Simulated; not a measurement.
# Cu2O4Ga2, r2SCAN +U: a self-consistent calculation at fixed positions

Program: an electronic-structure code (development build), plane waves with its own PAW datasets. The cell matches entry 1531589 of the Crystallography Open Database, at 0.979 times its volume per atom.

## Input

Lengths are in Å, energies in eV and positions fractional. Keys for the starting density, mixing and convergence are left out.

```yaml
crystal:
  lattice:
    - [2.98986888, 0.0, 0.0]
    - [-1.49493444, 2.58929993, 0.0]
    - [0.0, 0.0, 11.36060807]
  atoms:
    - { symbol: Cu, position: [0.3333, 0.6667, 0.25] }
    - { symbol: Cu, position: [0.6666, 0.3333, 0.75] }
    - { symbol: O, position: [0.3333, 0.6667, 0.0882] }
    - { symbol: O, position: [0.6666, 0.3333, 0.5882] }
    - { symbol: O, position: [0.3333, 0.6667, 0.4118] }
    - { symbol: O, position: [0.6667, 0.3334, 0.9118] }
    - { symbol: Ga, position: [0.0, 0.0, 0.0] }
    - { symbol: Ga, position: [0.0, 0.0, 0.5] }
kpoints:
  mp_grid: { grid: [7, 7, 2], shift: [0.0, 0.0, 0.5] }
magnetization:
  spin_polarized: true
scf:
  occupations: { method: fermi_dirac }
hamiltonian:
  pseudopotentials: { kind: paw }
  xc: r2scan
  hubbard:
    projectors: all-electron-ortho-atomic
    sites: [{ species: Cu, l: d, u_eff: 6.68 }]
basis:
  ecutwfc: 500
```

## Result

- Free energy: -23117.4024 eV per cell, -2889.6753 eV per atom (its zero depends on the PAW datasets)
- Energy extrapolated to zero smearing: -23117.4024 eV per cell
- Valence electrons: 88
- k-points at the start of the run: 49
- Spin: collinear, with every site's spin moment under 0.01 μB

Electrons near each atom are the smooth valence density's integral over a sphere (radii in Å: Cu 1.40, O 0.95, Ga 1.40). The spheres may overlap, only waves up to 11 Å⁻¹ are summed, and the values aren't ionic charges.

| Atom | Electrons |
|---|---|
| Cu 1 | 19.01 |
| Cu 2 | 19.01 |
| O 3 | 5.80 |
| O 4 | 5.80 |
| O 5 | 5.80 |
| O 6 | 5.80 |
| Ga 7 | 12.81 |
| Ga 8 | 12.81 |

Long-wave Fourier components of the smooth valence density, as the integral over the cell of the density times exp(-iG·r), in electrons:

| h k l | d, Å | Re | Im |
|---|---|---|---|
| 0 0 2 | 5.680 | -2.22 | 0.00 |
| 0 0 4 | 2.840 | 35.6 | 0.00 |
| 1 0 0 | 2.589 | -5.09 | -0.01 |
| 1 -1 0 | 2.589 | -5.09 | -0.01 |
| 0 1 0 | 2.589 | -5.08 | 0.00 |
| 1 0 1 | 2.525 | -30.4 | -0.01 |
| 1 0 -1 | 2.525 | 30.4 | 0.01 |
| 1 -1 1 | 2.525 | 30.4 | 0.01 |
| 1 -1 -1 | 2.525 | -30.4 | -0.01 |
| 0 1 1 | 2.525 | 30.4 | 0.00 |
| 0 1 -1 | 2.525 | -30.4 | 0.00 |
| 1 0 2 | 2.356 | 25.2 | 0.01 |
| 1 0 -2 | 2.356 | 25.2 | 0.00 |
| 1 -1 2 | 2.356 | 25.2 | 0.00 |

This state isn't known to be the ground state.
